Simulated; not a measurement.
# Cd2P2S6, r2SCAN: a self-consistent calculation at fixed positions

Program: an electronic-structure code (development build), plane waves with its own PAW datasets. The cell is disordered. It was generated, and needn't be a real material.

## Input

Lengths are in Å, energies in eV and positions fractional. Keys for the starting density, mixing and convergence are left out.

```yaml
crystal:
  lattice:
    - [5.656545, -0.079088, -0.418859]
    - [-0.564515, 7.159821, -0.758395]
    - [-0.111808, -0.719752, 6.131888]
  atoms:
    - { symbol: Cd, position: [0.74718, 0.459035, 0.681235] }
    - { symbol: Cd, position: [0.049572, 0.35065, 0.229109] }
    - { symbol: P, position: [0.923045, 0.864607, 0.631324] }
    - { symbol: P, position: [0.272604, 0.593037, 0.925309] }
    - { symbol: S, position: [0.670994, 0.062596, 0.354594] }
    - { symbol: S, position: [0.424019, 0.785669, 0.602635] }
    - { symbol: S, position: [0.772918, 0.691161, 0.172192] }
    - { symbol: S, position: [0.189163, 0.941035, 0.204585] }
    - { symbol: S, position: [0.18762, 0.217752, 0.660068] }
    - { symbol: S, position: [0.523168, 0.277828, 0.034875] }
kpoints:
  mp_grid: { grid: [3, 3, 3], shift: [0.5, 0.5, 0.5] }
magnetization:
  spin_polarized: false
scf:
  occupations: { method: fermi_dirac }
  lower_state_search: "off"
hamiltonian:
  pseudopotentials: { kind: paw }
  xc: r2scan
basis:
  ecutwfc: 500
```

## Result

- Free energy: -23481.1018 eV per cell, -2348.1102 eV per atom (its zero depends on the PAW datasets)
- Energy extrapolated to zero smearing: -23480.9911 eV per cell
- Valence electrons: 86
- k-points at the start of the run: 14
- Spin: not polarised

Electrons near each atom are the smooth valence density's integral over a sphere (radii in Å: Cd 1.40, P 1.39, S 1.32). The spheres may overlap, only waves up to 11 Å⁻¹ are summed, and the values aren't ionic charges.

| Atom | Electrons |
|---|---|
| Cd 1 | 18.42 |
| Cd 2 | 18.40 |
| P 3 | 3.74 |
| P 4 | 3.80 |
| S 5 | 4.91 |
| S 6 | 4.92 |
| S 7 | 4.90 |
| S 8 | 4.88 |
| S 9 | 4.96 |
| S 10 | 4.94 |

Long-wave Fourier components of the smooth valence density, as the integral over the cell of the density times exp(-iG·r), in electrons:

| h k l | d, Å | Re | Im |
|---|---|---|---|
| 0 1 0 | 7.007 | -20.2 | -14.5 |
| 0 0 1 | 5.989 | -5.34 | -3.78 |
| 1 0 0 | 5.617 | 12.0 | 8.74 |
| 0 1 -1 | 5.171 | 5.82 | 6.89 |
| 1 -1 0 | 4.630 | -5.67 | -2.48 |
| 1 0 -1 | 4.345 | 12.2 | 6.06 |
| 1 1 0 | 4.171 | -8.59 | -21.9 |
| 0 1 1 | 4.113 | -9.27 | -9.61 |
| 1 0 1 | 3.887 | -11.8 | -21.4 |
| 1 1 -1 | 3.838 | -7.07 | -7.02 |
| 1 -1 1 | 3.772 | 22.8 | 5.09 |
| 1 -1 -1 | 3.563 | -19.4 | -1.59 |
| 0 2 0 | 3.504 | 2.31 | 20.2 |
| 0 2 -1 | 3.378 | -11.1 | -13.1 |

This state isn't known to be the ground state.
